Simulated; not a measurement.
# F6TlCs3, a composed functional: a self-consistent calculation at fixed positions

Program: an electronic-structure code (development build), plane waves with its own PAW datasets. The cell is strained, with displaced atoms. It was generated, and needn't be a real material.

## Input

Lengths are in Å, energies in eV and positions fractional. Keys for the starting density, mixing and convergence are left out.

```yaml
crystal:
  lattice:
    - [-0.007099, 6.520867, 0.030008]
    - [6.633253, -0.007099, -0.031792]
    - [3.335645, 3.235582, -4.790484]
  atoms:
    - { symbol: F, position: [2.4e-05, 0.306665, 0.98228] }
    - { symbol: F, position: [0.299091, 0.016503, 0.992654] }
    - { symbol: F, position: [0.994804, 0.697186, 0.009647] }
    - { symbol: F, position: [0.709667, 0.992333, 0.00383] }
    - { symbol: Tl, position: [0.992332, 0.988095, 0.002442] }
    - { symbol: F, position: [0.205353, 0.213718, 0.575749] }
    - { symbol: F, position: [0.779001, 0.773863, 0.412654] }
    - { symbol: Cs, position: [0.493544, 0.521092, 0.981252] }
    - { symbol: Cs, position: [0.731054, 0.236816, 0.516308] }
    - { symbol: Cs, position: [0.228934, 0.716988, 0.5094] }
kpoints:
  mp_grid: { grid: [4, 4, 4], shift: [0.5, 0.5, 0.0] }
magnetization:
  spin_polarized: false
scf:
  occupations: { method: fermi_dirac }
  lower_state_search: "off"
hamiltonian:
  pseudopotentials: { kind: paw }
  xc: { exchange: slater, correlation: lyp }
basis:
  ecutwfc: 420
```

## Result

- Free energy: -32064.6058 eV per cell, -3206.4606 eV per atom (its zero depends on the PAW datasets)
- Energy extrapolated to zero smearing: -32064.6058 eV per cell
- Valence electrons: 82
- k-points at the start of the run: 32
- Spin: not polarised

Electrons near each atom are the smooth valence density's integral over a sphere (radii in Å: F 0.96, Tl 1.40, Cs 1.40). The spheres may overlap, only waves up to 11 Å⁻¹ are summed, and the values aren't ionic charges.

| Atom | Electrons |
|---|---|
| F 1 | 6.70 |
| F 2 | 6.72 |
| F 3 | 6.75 |
| F 4 | 6.79 |
| Tl 5 | 12.49 |
| F 6 | 6.68 |
| F 7 | 6.72 |
| Cs 8 | 6.65 |
| Cs 9 | 6.69 |
| Cs 10 | 6.69 |

Long-wave Fourier components of the smooth valence density, as its integral over the cell times exp(-iG·r), in electrons:

| h k l | d, Å | Re | Im |
|---|---|---|---|
| 0 1 1 | 5.478 | 19.2 | 0.81 |
| 0 1 0 | 5.429 | 14.6 | 1.20 |
| 1 0 0 | 5.413 | 16.8 | 0.68 |
| 1 0 1 | 5.368 | 17.5 | 0.28 |
| 0 0 1 | 4.789 | 18.6 | 1.46 |
| 1 -1 0 | 4.655 | 9.99 | 0.92 |
| 1 1 1 | 4.645 | 9.30 | 0.74 |
| 1 -1 -1 | 3.360 | 3.10 | 0.83 |
| 1 1 2 | 3.335 | 3.37 | 0.46 |
| 1 1 0 | 3.334 | -0.64 | 1.75 |
| 0 2 1 | 3.317 | 31.4 | 2.76 |
| 1 -1 1 | 3.316 | 1.16 | -0.73 |
| 2 0 1 | 3.260 | 30.7 | 5.11 |
| 0 1 2 | 2.888 | 4.27 | -1.01 |

This state isn't known to be the ground state.
